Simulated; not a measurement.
# H2Cl2Er2, a composed functional: a self-consistent calculation at fixed positions

Program: an electronic-structure code (development build), plane waves with its own PAW datasets. The cell is disordered. It was generated, and needn't be a real material.

## Input

Lengths are in Å, energies in eV and positions fractional. Keys for the starting density, mixing and convergence are left out.

```yaml
crystal:
  lattice:
    - [4.515363, -0.186759, -0.490351]
    - [0.605245, 4.232652, 0.599266]
    - [-0.375212, 0.341393, 5.812367]
  atoms:
    - { symbol: H, position: [0.016559, 0.921172, 0.462404] }
    - { symbol: H, position: [0.057701, 0.362158, 0.269228] }
    - { symbol: Cl, position: [0.366976, 0.660343, 0.457593] }
    - { symbol: Cl, position: [0.029714, 0.779005, 0.093432] }
    - { symbol: Er, position: [0.946597, 0.322147, 0.701485] }
    - { symbol: Er, position: [0.55024, 0.215863, 0.167196] }
kpoints:
  mp_grid: { grid: [4, 4, 3], shift: [0.0, 0.0, 0.0] }
magnetization:
  spin_polarized: false
scf:
  occupations: { method: tetrahedron }
  lower_state_search: "off"
hamiltonian:
  pseudopotentials: { kind: paw }
  xc: { exchange: b88, correlation: lyp }
basis:
  ecutwfc: 420
```

## Result

- Free energy: -26419.3594 eV per cell, -4403.2266 eV per atom (its zero depends on the PAW datasets)
- Valence electrons: 60
- k-points at the start of the run: 26
- Spin: not polarised

Electrons near each atom are the smooth valence density's integral over a sphere (radii in Å: H 0.66, Cl 1.28, Er 1.40). The spheres may overlap, only waves up to 11 Å⁻¹ are summed, and the values aren't ionic charges.

| Atom | Electrons |
|---|---|
| H 1 | 0.62 |
| H 2 | 0.65 |
| Cl 3 | 6.37 |
| Cl 4 | 6.35 |
| Er 5 | 19.99 |
| Er 6 | 20.01 |

Long-wave Fourier components of the smooth valence density, as its integral over the cell times exp(-iG·r), in electrons:

| h k l | d, Å | Re | Im |
|---|---|---|---|
| 0 0 1 | 5.624 | 1.87 | -4.22 |
| 1 0 0 | 4.444 | 3.31 | 6.26 |
| 0 1 0 | 4.211 | -5.33 | -23.8 |
| 1 0 -1 | 3.870 | -4.29 | -22.6 |
| 0 1 1 | 3.761 | 9.26 | -13.3 |
| 1 1 0 | 3.259 | 5.13 | 2.91 |
| 1 0 1 | 3.199 | -8.72 | 26.9 |
| 0 1 -1 | 3.081 | 3.15 | 5.02 |
| 1 -1 -1 | 2.902 | 20.4 | -11.8 |
| 1 -1 0 | 2.888 | -17.6 | -1.94 |
| 1 1 1 | 2.840 | 25.2 | 10.3 |
| 0 0 2 | 2.812 | -14.5 | -20.9 |
| 1 1 -1 | 2.799 | -27.9 | 17.7 |
| 1 0 -2 | 2.616 | -11.1 | -8.17 |

A later search on this cell and these settings reached a state 1.5 meV per atom lower, so the state above isn't the ground state.
